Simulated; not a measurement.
# Li2Be2B2O6Zn2Te2, r2SCAN: a self-consistent calculation at fixed positions

Program: an electronic-structure code (development build), plane waves with its own PAW datasets. The cell is a stack of two films. It was generated, and needn't be a real material.

## Input

Lengths are in Å, energies in eV and positions fractional. Keys for the starting density, mixing and convergence are left out.

```yaml
crystal:
  lattice:
    - [7.681823, 0.146478, 0.048404]
    - [0.002952, 4.399297, -0.021683]
    - [0.048843, -0.034046, 7.346046]
  atoms:
    - { symbol: Li, position: [0.90149, 0.150829, 0.318929] }
    - { symbol: Li, position: [0.521927, 0.485954, 0.394478] }
    - { symbol: Be, position: [0.246785, 0.144639, 0.125534] }
    - { symbol: Be, position: [0.545987, 0.989452, 0.14072] }
    - { symbol: B, position: [0.092649, 0.640018, 0.219926] }
    - { symbol: B, position: [0.703956, 0.496167, 0.04507] }
    - { symbol: O, position: [0.074816, 0.921764, 0.170378] }
    - { symbol: O, position: [0.724412, 0.21111, 0.095453] }
    - { symbol: O, position: [0.185256, 0.460028, 0.100743] }
    - { symbol: O, position: [0.613311, 0.671879, 0.161773] }
    - { symbol: O, position: [0.410759, 0.10423, 0.314577] }
    - { symbol: O, position: [0.0164, 0.534139, 0.396125] }
    - { symbol: Zn, position: [0.334064, 0.166194, 0.557175] }
    - { symbol: Zn, position: [0.834132, 0.166229, 0.876982] }
    - { symbol: Te, position: [0.720688, 0.163716, 0.560221] }
    - { symbol: Te, position: [0.22124, 0.164469, 0.878363] }
kpoints:
  mp_grid: { grid: [3, 4, 3], shift: [0.5, 0.0, 0.0] }
magnetization:
  spin_polarized: false
scf:
  occupations: { method: gaussian, width: 0.0485 }
  lower_state_search: "off"
hamiltonian:
  pseudopotentials: { kind: paw }
  xc: r2scan
basis:
  ecutwfc: 500
```

## Result

- Free energy: -24963.8041 eV per cell, -1560.2378 eV per atom (its zero depends on the PAW datasets)
- Energy extrapolated to zero smearing: -24963.8017 eV per cell
- Valence electrons: 108
- k-points at the start of the run: 19
- Spin: not polarised

Electrons near each atom are the smooth valence density's integral over a sphere (radii in Å: Li 1.40, Be 1.31, B 1.15, O 0.95, Zn 1.40, Te 1.40). The spheres may overlap, only waves up to 11 Å⁻¹ are summed, and the values aren't ionic charges.

| Atom | Electrons |
|---|---|
| Li 1 | 3.51 |
| Li 2 | 3.21 |
| Be 3 | 4.74 |
| Be 4 | 3.70 |
| B 5 | 5.32 |
| B 6 | 4.81 |
| O 7 | 6.02 |
| O 8 | 6.03 |
| O 9 | 6.07 |
| O 10 | 6.01 |
| O 11 | 5.74 |
| O 12 | 5.68 |
| Zn 13 | 11.33 |
| Zn 14 | 11.64 |
| Te 15 | 14.23 |
| Te 16 | 14.41 |

Long-wave Fourier components of the smooth valence density, as its integral over the cell times exp(-iG·r), in electrons:

| h k l | d, Å | Re | Im |
|---|---|---|---|
| 1 0 0 | 7.681 | 2.62 | -0.20 |
| 0 0 1 | 7.345 | 4.43 | -7.93 |
| 1 0 1 | 5.344 | 10.4 | -2.93 |
| 1 0 -1 | 5.274 | 12.2 | -4.53 |
| 0 1 0 | 4.398 | 17.3 | -40.6 |
| 1 1 0 | 3.850 | -1.53 | 2.25 |
| 2 0 0 | 3.841 | -25.8 | -4.14 |
| 0 1 -1 | 3.790 | -19.8 | -7.89 |
| 1 -1 0 | 3.785 | -4.10 | -3.16 |
| 0 1 1 | 3.757 | 16.1 | 14.5 |
| 0 0 2 | 3.673 | 10.5 | -2.43 |
| 2 0 1 | 3.422 | -21.3 | -32.1 |
| 1 1 -1 | 3.413 | 4.79 | -13.3 |
| 1 1 1 | 3.407 | 10.9 | -10.1 |

This state isn't known to be the ground state.
